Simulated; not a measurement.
# O6Cu4Sr2, r2SCAN: a self-consistent calculation at fixed positions

Program: an electronic-structure code (development build), plane waves with its own PAW datasets. The cell matches entry 4124613 of the Crystallography Open Database, at 0.986 times its volume per atom.

## Input

Lengths are in Å, energies in eV and positions fractional. Keys for the starting density, mixing and convergence are left out.

```yaml
crystal:
  lattice:
    - [1.95643299, 5.75434056, 0.0]
    - [1.95643299, -5.75434056, 0.0]
    - [0.0, 0.0, -6.95244613]
  atoms:
    - { symbol: O, position: [0.5, 0.5, 0.0] }
    - { symbol: O, position: [0.5, 0.5, 0.5] }
    - { symbol: Cu, position: [0.3342, 0.6658, 0.0] }
    - { symbol: Cu, position: [0.3342, 0.6658, 0.5] }
    - { symbol: Cu, position: [0.6658, 0.3342, 0.0] }
    - { symbol: Cu, position: [0.6658, 0.3342, 0.5] }
    - { symbol: O, position: [0.1699, 0.8301, 0.0] }
    - { symbol: O, position: [0.1699, 0.8301, 0.5] }
    - { symbol: O, position: [0.8301, 0.1699, 0.0] }
    - { symbol: O, position: [0.8301, 0.1699, 0.5] }
    - { symbol: Sr, position: [0.0, 0.0, 0.25] }
    - { symbol: Sr, position: [0.0, 0.0, 0.75] }
kpoints:
  mp_grid: { grid: [5, 5, 3], shift: [0.0, 0.0, 0.5] }
magnetization:
  spin_polarized: true
scf:
  occupations: { method: fermi_dirac }
hamiltonian:
  pseudopotentials: { kind: paw }
  xc: r2scan
basis:
  ecutwfc: 500
```

## Result

- Free energy: -37049.2210 eV per cell, -3087.4351 eV per atom (its zero depends on the PAW datasets)
- Energy extrapolated to zero smearing: -37049.1821 eV per cell
- Valence electrons: 132
- k-points at the start of the run: 38 (the crystal's symmetry wasn't imposed)
- Spin: collinear
- Total spin moment of the cell: about 0.0 μB

Electrons near each atom are the smooth valence density's integral over a sphere (radii in Å: O 0.95, Cu 1.40, Sr 1.40). The spheres may overlap, only waves up to 11 Å⁻¹ are summed, and the values aren't ionic charges. The spin moments are the program's own, from other spheres that don't overlap.

| Atom | Electrons | Spin moment, μB |
|---|---|---|
| O 1 | 5.74 | -0.04 |
| O 2 | 5.74 | 0.04 |
| Cu 3 | 19.21 | -0.38 |
| Cu 4 | 19.21 | 0.38 |
| Cu 5 | 19.21 | -0.38 |
| Cu 6 | 19.21 | 0.38 |
| O 7 | 5.71 | -0.15 |
| O 8 | 5.71 | 0.15 |
| O 9 | 5.71 | -0.15 |
| O 10 | 5.71 | 0.15 |
| Sr 11 | 8.15 | 0.00 |
| Sr 12 | 8.15 | 0.00 |

Long-wave Fourier components of the smooth valence density, as its integral over the cell times exp(-iG·r), in electrons:

| h k l | d, Å | Re | Im |
|---|---|---|---|
| 1 -1 0 | 5.754 | -19.4 | 0.00 |
| 0 1 0 | 3.705 | -20.4 | 0.00 |
| 1 0 0 | 3.705 | -20.4 | 0.00 |
| 0 0 2 | 3.476 | 79.7 | 0.00 |
| 1 -1 2 | 2.975 | -37.9 | 0.00 |
| 1 -1 -2 | 2.975 | -37.9 | 0.00 |
| 2 -2 0 | 2.877 | -19.2 | 0.00 |
| 1 -2 0 | 2.739 | 38.2 | 0.00 |
| 2 -1 0 | 2.739 | 38.2 | 0.00 |
| 0 1 2 | 2.535 | -34.6 | 0.00 |
| 0 1 -2 | 2.535 | -34.6 | 0.00 |
| 1 0 2 | 2.535 | -34.6 | 0.00 |
| 1 0 -2 | 2.535 | -34.6 | 0.00 |
| 2 -2 2 | 2.216 | -30.4 | 0.00 |

This state isn't known to be the ground state.
